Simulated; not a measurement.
# NaScSe2, a composed functional: a self-consistent calculation at fixed positions

Program: an electronic-structure code (development build), plane waves with its own PAW datasets. The cell is strained, with displaced atoms. It was generated, and needn't be a real material.

## Input

Lengths are in Å, energies in eV and positions fractional. Keys for the starting density, mixing and convergence are left out.

```yaml
crystal:
  lattice:
    - [1.87921, 3.302328, -0.060576]
    - [-1.919086, 3.325351, -0.017163]
    - [-0.063171, -2.288274, 6.805019]
  atoms:
    - { symbol: Na, position: [0.002815, 0.016507, 0.963944] }
    - { symbol: Sc, position: [0.560081, 0.504884, 0.507733] }
    - { symbol: Se, position: [0.2107, 0.244645, 0.706916] }
    - { symbol: Se, position: [0.751355, 0.811419, 0.262556] }
kpoints:
  mp_grid: { grid: [6, 6, 3], shift: [0.5, 0.5, 0.0] }
magnetization:
  spin_polarized: false
scf:
  occupations: { method: gaussian, width: 0.0293 }
  lower_state_search: "off"
hamiltonian:
  pseudopotentials: { kind: paw }
  xc: { exchange: { slater: 0.19, b88: 0.81 }, correlation: pbe }
basis:
  ecutwfc: 420
```

## Result

- Free energy: -14523.7317 eV per cell, -3630.9329 eV per atom (its zero depends on the PAW datasets)
- Energy extrapolated to zero smearing: -14523.7317 eV per cell
- Valence electrons: 52
- k-points at the start of the run: 54
- Spin: not polarised

Electrons near each atom are the smooth valence density's integral over a sphere (radii in Å: Na 1.40, Sc 1.40, Se 1.40). The spheres may overlap, only waves up to 11 Å⁻¹ are summed, and the values aren't ionic charges.

| Atom | Electrons |
|---|---|
| Na 1 | 8.34 |
| Sc 2 | 9.71 |
| Se 3 | 15.34 |
| Se 4 | 15.11 |

Long-wave Fourier components of the smooth valence density, as its integral over the cell times exp(-iG·r), in electrons:

| h k l | d, Å | Re | Im |
|---|---|---|---|
| 0 0 1 | 6.776 | -6.60 | 1.75 |
| 0 0 2 | 3.388 | -8.62 | -1.83 |
| 1 1 -1 | 3.282 | -3.58 | 0.64 |
| 0 1 0 | 3.274 | 4.85 | -1.39 |
| 1 0 0 | 3.219 | 3.58 | 2.67 |
| 1 0 -1 | 3.148 | -9.78 | -4.34 |
| 0 1 -1 | 3.142 | -8.77 | 4.00 |
| 1 1 0 | 3.128 | -8.48 | -2.23 |
| 1 1 -2 | 2.806 | 31.4 | -10.5 |
| 0 1 1 | 2.786 | 31.5 | -1.21 |
| 1 0 1 | 2.716 | 30.4 | 3.12 |
| 1 0 -2 | 2.592 | 4.58 | -1.55 |
| 0 1 -2 | 2.558 | 2.39 | -4.62 |
| 1 1 1 | 2.539 | 10.8 | 3.40 |

This state isn't known to be the ground state.
